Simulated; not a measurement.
# Au8DyTe, a composed functional: a self-consistent calculation at fixed positions

Program: an electronic-structure code (development build), plane waves with its own PAW datasets. The cell is a stack of two films. It was generated, and needn't be a real material.

## Input

Lengths are in Å, energies in eV and positions fractional. Keys for the starting density, mixing and convergence are left out.

```yaml
crystal:
  lattice:
    - [3.694037, 0.009382, -0.037799]
    - [-1.855143, -3.321731, 0.003582]
    - [-0.195738, 0.091593, 18.793095]
  atoms:
    - { symbol: Au, position: [0.392593, 0.126802, 0.04642] }
    - { symbol: Au, position: [0.605378, 0.784575, 0.146816] }
    - { symbol: Au, position: [0.061649, 0.476333, 0.229754] }
    - { symbol: Au, position: [0.331224, 0.090482, 0.292609] }
    - { symbol: Au, position: [0.636205, 0.714916, 0.383815] }
    - { symbol: Au, position: [0.964533, 0.418938, 0.477024] }
    - { symbol: Au, position: [0.334148, 0.088564, 0.554485] }
    - { symbol: Au, position: [0.636186, 0.696739, 0.645224] }
    - { symbol: Dy, position: [0.536185, 0.877064, 0.770616] }
    - { symbol: Te, position: [0.039588, 0.761749, 0.882377] }
kpoints:
  mp_grid: { grid: [6, 5, 1], shift: [0.5, 0.5, 0.5] }
magnetization:
  spin_polarized: false
scf:
  occupations: { method: fermi_dirac }
  lower_state_search: standard
hamiltonian:
  pseudopotentials: { kind: paw }
  xc: { exchange: r2scan, correlation: pbe }
basis:
  ecutwfc: 500
```

## Result

- Free energy: -122896.7413 eV per cell, -12289.6741 eV per atom (its zero depends on the PAW datasets)
- Energy extrapolated to zero smearing: -122896.5678 eV per cell
- Valence electrons: 188
- k-points at the start of the run: 15
- Spin: not polarised

Electrons near each atom are the smooth valence density's integral over a sphere (radii in Å: Au 1.40, Dy 1.40, Te 1.40). The spheres may overlap, only waves up to 11 Å⁻¹ are summed, and the values aren't ionic charges.

| Atom | Electrons |
|---|---|
| Au 1 | 17.66 |
| Au 2 | 17.94 |
| Au 3 | 18.33 |
| Au 4 | 18.19 |
| Au 5 | 17.84 |
| Au 6 | 17.95 |
| Au 7 | 17.97 |
| Au 8 | 17.90 |
| Dy 9 | 18.00 |
| Te 10 | 14.17 |

Long-wave Fourier components of the smooth valence density, as its integral over the cell times exp(-iG·r), in electrons:

| h k l | d, Å | Re | Im |
|---|---|---|---|
| 0 0 1 | 18.790 | -20.8 | -21.0 |
| 0 0 2 | 9.395 | -10.8 | -8.63 |
| 0 0 3 | 6.263 | -12.8 | 3.42 |
| 0 0 4 | 4.697 | 2.57 | -13.6 |
| 0 0 5 | 3.758 | -0.23 | -11.3 |
| 0 1 0 | 3.317 | 13.0 | 25.8 |
| 0 1 -1 | 3.272 | 30.1 | -6.21 |
| 0 1 1 | 3.261 | -4.31 | 16.1 |
| 1 -1 0 | 3.234 | -3.89 | -4.35 |
| 1 0 0 | 3.220 | -27.8 | -4.34 |
| 1 -1 -1 | 3.194 | -5.66 | -7.15 |
| 1 0 -1 | 3.186 | 7.99 | -1.23 |
| 1 -1 1 | 3.180 | -5.21 | -4.37 |
| 1 0 1 | 3.162 | -11.4 | -13.2 |

This state isn't known to be the ground state.
